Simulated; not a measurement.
# MnBi2Te4, r2SCAN: a self-consistent calculation at fixed positions

Program: an electronic-structure code (development build), plane waves with its own PAW datasets. The cell matches entry 7210230 of the Crystallography Open Database, at 1.033 times its volume per atom.

## Input

Lengths are in Å, energies in eV and positions fractional. Keys for the starting density, mixing and convergence are left out.

```yaml
crystal:
  lattice:
    - [2.190557, 3.794151, 0.0]
    - [-2.190557, 3.794151, 0.0]
    - [0.0, -2.529434, 13.785964]
  atoms:
    - { symbol: Mn, position: [0.0, 0.0, 0.0] }
    - { symbol: Bi, position: [0.4249, 0.4249, 0.2747] }
    - { symbol: Bi, position: [0.5751, 0.5751, 0.7253] }
    - { symbol: Te, position: [0.1333, 0.1333, 0.3999] }
    - { symbol: Te, position: [0.8667, 0.8667, 0.6001] }
    - { symbol: Te, position: [0.2944, 0.2944, 0.8832] }
    - { symbol: Te, position: [0.7056, 0.7056, 0.1168] }
kpoints:
  mp_grid: { grid: [5, 5, 2], shift: [0.5, 0.5, 0.0] }
magnetization:
  spin_polarized: false
scf:
  occupations: { method: fermi_dirac, width: 0.1291 }
  lower_state_search: "off"
hamiltonian:
  pseudopotentials: { kind: paw }
  xc: r2scan
basis:
  ecutwfc: 500
```

## Result

- Free energy: -56704.0803 eV per cell, -8100.5829 eV per atom (its zero depends on the PAW datasets)
- Energy extrapolated to zero smearing: -56703.9069 eV per cell
- Valence electrons: 109
- k-points at the start of the run: 18
- Spin: not polarised

Electrons near each atom are the smooth valence density's integral over a sphere (radii in Å: Mn 1.40, Bi 1.40, Te 1.40). The spheres may overlap, only waves up to 11 Å⁻¹ are summed, and the values aren't ionic charges.

| Atom | Electrons |
|---|---|
| Mn 1 | 13.87 |
| Bi 2 | 12.65 |
| Bi 3 | 12.65 |
| Te 4 | 14.05 |
| Te 5 | 14.05 |
| Te 6 | 14.06 |
| Te 7 | 14.06 |

Long-wave Fourier components of the smooth valence density, as its integral over the cell times exp(-iG·r), in electrons:

| h k l | d, Å | Re | Im |
|---|---|---|---|
| 0 0 1 | 13.786 | 8.21 | 0.00 |
| 0 0 2 | 6.893 | 0.93 | 0.00 |
| 0 0 3 | 4.595 | 15.4 | 0.00 |
| 0 1 0 | 3.778 | 3.30 | 0.00 |
| 1 1 -1 | 3.778 | 3.30 | 0.00 |
| 1 0 0 | 3.778 | 3.30 | 0.00 |
| 0 1 -1 | 3.732 | 1.71 | 0.00 |
| 1 1 0 | 3.732 | 1.71 | 0.00 |
| 1 0 -1 | 3.732 | 1.71 | 0.00 |
| 0 1 1 | 3.562 | -5.94 | 0.00 |
| 1 1 -2 | 3.562 | -5.94 | 0.00 |
| 1 0 1 | 3.562 | -5.94 | 0.00 |
| 0 1 -2 | 3.449 | -7.33 | 0.00 |
| 1 1 1 | 3.449 | -7.33 | 0.00 |

This state isn't known to be the ground state.
